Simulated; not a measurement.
# O6ZnV2, a composed functional: a self-consistent calculation at fixed positions

Program: an electronic-structure code (development build), plane waves with its own PAW datasets. The cell matches entry 1534159 of the Crystallography Open Database, at 1.007 times its volume per atom.

## Input

Lengths are in Å, energies in eV and positions fractional. Keys for the starting density, mixing and convergence are left out.

```yaml
crystal:
  lattice:
    - [0.0, 3.533981, 0.0]
    - [4.63146, -1.766991, 0.0]
    - [2.420186, 0.0, -6.128301]
  atoms:
    - { symbol: O, position: [0.995, 0.94, 0.716] }
    - { symbol: O, position: [0.055, 0.06, 0.284] }
    - { symbol: O, position: [0.703, 0.384, 0.432] }
    - { symbol: O, position: [0.319, 0.616, 0.568] }
    - { symbol: O, position: [0.703, 0.304, 0.891] }
    - { symbol: O, position: [0.399, 0.696, 0.109] }
    - { symbol: Zn, position: [0.0, 0.0, 0.0] }
    - { symbol: V, position: [0.826, 0.618, 0.653] }
    - { symbol: V, position: [0.208, 0.382, 0.347] }
kpoints:
  mp_grid: { grid: [6, 4, 3], shift: [0.0, 0.5, 0.0] }
magnetization:
  spin_polarized: false
scf:
  occupations: { method: fermi_dirac, width: 0.0323 }
  lower_state_search: "off"
hamiltonian:
  pseudopotentials: { kind: paw }
  xc: { exchange: r2scan, correlation: pbe }
basis:
  ecutwfc: 500
```

## Result

- Free energy: -12575.5353 eV per cell, -1397.2817 eV per atom (its zero depends on the PAW datasets)
- Energy extrapolated to zero smearing: -12575.5353 eV per cell
- Valence electrons: 74
- k-points at the start of the run: 36
- Spin: not polarised

Electrons near each atom are the smooth valence density's integral over a sphere (radii in Å: O 0.95, Zn 1.40, V 1.40). The spheres may overlap, only waves up to 11 Å⁻¹ are summed, and the values aren't ionic charges.

| Atom | Electrons |
|---|---|
| O 1 | 5.75 |
| O 2 | 5.75 |
| O 3 | 5.82 |
| O 4 | 5.82 |
| O 5 | 5.72 |
| O 6 | 5.72 |
| Zn 7 | 11.41 |
| V 8 | 14.14 |
| V 9 | 14.14 |

Long-wave Fourier components of the smooth valence density, as the integral over the cell of the density times exp(-iG·r), in electrons:

| h k l | d, Å | Re | Im |
|---|---|---|---|
| 0 0 1 | 6.128 | -6.07 | 0.00 |
| 0 1 1 | 4.356 | 9.00 | 0.00 |
| 0 1 0 | 4.308 | -6.45 | 0.00 |
| 1 -1 0 | 3.270 | 15.4 | -0.15 |
| 1 0 0 | 3.270 | 15.4 | -0.15 |
| 0 1 2 | 3.090 | 24.7 | 0.00 |
| 1 0 1 | 3.068 | -12.8 | 4.60 |
| 1 -1 -1 | 3.068 | -12.8 | 4.60 |
| 0 0 2 | 3.064 | 2.19 | 0.00 |
| 0 1 -1 | 3.038 | 26.7 | 0.00 |
| 1 0 -1 | 2.731 | 16.3 | -1.06 |
| 1 -1 1 | 2.731 | 16.3 | -1.06 |
| 1 0 2 | 2.410 | -2.18 | 2.54 |
| 1 -1 -2 | 2.410 | -2.18 | 2.54 |

This state isn't known to be the ground state.
